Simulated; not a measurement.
# Zn6Ge3La2, r2SCAN: a self-consistent calculation at fixed positions

Program: an electronic-structure code (development build), plane waves with its own PAW datasets. The cell matches entry 1533546 of the Crystallography Open Database, at 1.035 times its volume per atom.

## Input

Lengths are in Å, energies in eV and positions fractional. Keys for the starting density, mixing and convergence are left out.

```yaml
crystal:
  lattice:
    - [7.797223, 0.0, 0.0]
    - [-3.898611, 6.752596, 0.0]
    - [0.0, 0.0, 4.197197]
  atoms:
    - { symbol: Zn, position: [0.188, 0.0, 0.0] }
    - { symbol: Zn, position: [0.812, 0.812, 0.0] }
    - { symbol: Zn, position: [0.0, 0.188, 0.0] }
    - { symbol: Ge, position: [0.3775, 0.0, 0.5] }
    - { symbol: Ge, position: [0.6225, 0.6225, 0.5] }
    - { symbol: Ge, position: [0.0, 0.3775, 0.5] }
    - { symbol: La, position: [0.3333, 0.6667, 0.0] }
    - { symbol: La, position: [0.6667, 0.3333, 0.0] }
    - { symbol: Zn, position: [0.7089, 0.0, 0.5] }
    - { symbol: Zn, position: [0.2911, 0.2911, 0.5] }
    - { symbol: Zn, position: [0.0, 0.7089, 0.5] }
kpoints:
  mp_grid: { grid: [3, 3, 4], shift: [0.0, 0.0, 0.5] }
magnetization:
  spin_polarized: false
scf:
  occupations: { method: fermi_dirac }
  lower_state_search: "off"
hamiltonian:
  pseudopotentials: { kind: paw }
  xc: r2scan
basis:
  ecutwfc: 500
```

## Result

- Free energy: -45397.6356 eV per cell, -4127.0578 eV per atom (its zero depends on the PAW datasets)
- Energy extrapolated to zero smearing: -45397.6039 eV per cell
- Valence electrons: 136
- k-points at the start of the run: 8
- Spin: not polarised

Electrons near each atom are the smooth valence density's integral over a sphere (radii in Å: Zn 1.40, Ge 1.40, La 1.40). The spheres may overlap, only waves up to 11 Å⁻¹ are summed, and the values aren't ionic charges.

| Atom | Electrons |
|---|---|
| Zn 1 | 11.39 |
| Zn 2 | 11.39 |
| Zn 3 | 11.39 |
| Ge 4 | 13.15 |
| Ge 5 | 13.15 |
| Ge 6 | 13.15 |
| La 7 | 8.16 |
| La 8 | 8.16 |
| Zn 9 | 11.18 |
| Zn 10 | 11.18 |
| Zn 11 | 11.18 |

Long-wave Fourier components of the smooth valence density, as its integral over the cell times exp(-iG·r), in electrons:

| h k l | d, Å | Re | Im |
|---|---|---|---|
| 0 1 0 | 6.753 | 10.5 | 0.00 |
| 1 0 0 | 6.753 | 10.5 | 0.00 |
| 1 -1 0 | 6.753 | 10.5 | 0.00 |
| 0 0 1 | 4.197 | -21.7 | 0.00 |
| 1 1 0 | 3.899 | -16.8 | -14.3 |
| 1 -2 0 | 3.899 | -16.8 | -14.3 |
| 2 -1 0 | 3.899 | -16.8 | 14.3 |
| 1 0 1 | 3.565 | 11.3 | 0.00 |
| 1 0 -1 | 3.565 | 11.3 | 0.00 |
| 0 1 1 | 3.565 | 11.3 | 0.00 |
| 0 1 -1 | 3.565 | 11.3 | 0.00 |
| 1 -1 1 | 3.565 | 11.3 | 0.00 |
| 1 -1 -1 | 3.565 | 11.3 | 0.00 |
| 0 2 0 | 3.376 | -4.18 | 0.00 |

This state isn't known to be the ground state.
